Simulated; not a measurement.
# Zn2Na2As2, r2SCAN: a self-consistent calculation at fixed positions

Program: an electronic-structure code (development build), plane waves with its own PAW datasets. The cell is a known structure type with other elements put in, then strained and with its atoms displaced. It was generated, and needn't be a real material.

## Input

Lengths are in Å, energies in eV and positions fractional. Keys for the starting density, mixing and convergence are left out.

```yaml
crystal:
  lattice:
    - [4.317176, 0.00561, 0.00315]
    - [0.00561, 4.316322, -0.019429]
    - [0.005085, -0.031362, 6.949562]
  atoms:
    - { symbol: Zn, position: [0.026112, 0.987624, 0.000865] }
    - { symbol: Zn, position: [0.486527, 0.480365, 0.000941] }
    - { symbol: Na, position: [0.513228, 0.004282, 0.641148] }
    - { symbol: Na, position: [0.029664, 0.538264, 0.336589] }
    - { symbol: As, position: [0.473698, 0.980912, 0.231265] }
    - { symbol: As, position: [0.974022, 0.488368, 0.777902] }
kpoints:
  mp_grid: { grid: [4, 4, 3], shift: [0.0, 0.5, 0.5] }
magnetization:
  spin_polarized: false
scf:
  occupations: { method: cold, width: 0.138 }
  lower_state_search: "off"
hamiltonian:
  pseudopotentials: { kind: paw }
  xc: r2scan
basis:
  ecutwfc: 500
```

## Result

- Free energy: -19360.6223 eV per cell, -3226.7704 eV per atom (its zero depends on the PAW datasets)
- Energy extrapolated to zero smearing: -19360.6223 eV per cell
- Valence electrons: 72
- k-points at the start of the run: 24
- Spin: not polarised

Electrons near each atom are the smooth valence density's integral over a sphere (radii in Å: Zn 1.40, Na 1.40, As 1.40). The spheres may overlap, only waves up to 11 Å⁻¹ are summed, and the values aren't ionic charges.

| Atom | Electrons |
|---|---|
| Zn 1 | 11.16 |
| Zn 2 | 11.14 |
| Na 3 | 8.26 |
| Na 4 | 8.28 |
| As 5 | 14.13 |
| As 6 | 14.11 |

Long-wave Fourier components of the smooth valence density, as the integral over the cell of the density times exp(-iG·r), in electrons:

| h k l | d, Å | Re | Im |
|---|---|---|---|
| 0 0 1 | 6.949 | 16.6 | -0.92 |
| 1 0 0 | 4.317 | -0.20 | -3.26 |
| 0 1 0 | 4.316 | 0.21 | 1.71 |
| 0 1 -1 | 3.681 | -5.35 | 9.84 |
| 1 0 1 | 3.670 | -3.91 | 8.88 |
| 1 0 -1 | 3.665 | 6.73 | -12.6 |
| 0 1 1 | 3.652 | 2.25 | -12.1 |
| 0 0 2 | 3.475 | -7.76 | 0.35 |
| 1 1 0 | 3.056 | -15.7 | -0.75 |
| 1 -1 0 | 3.048 | -17.0 | -3.75 |
| 1 1 -1 | 2.803 | 19.2 | -1.47 |
| 1 -1 1 | 2.799 | 20.4 | -1.96 |
| 1 1 1 | 2.792 | 21.7 | -1.64 |
| 1 -1 -1 | 2.784 | 20.7 | -3.05 |

This state isn't known to be the ground state.
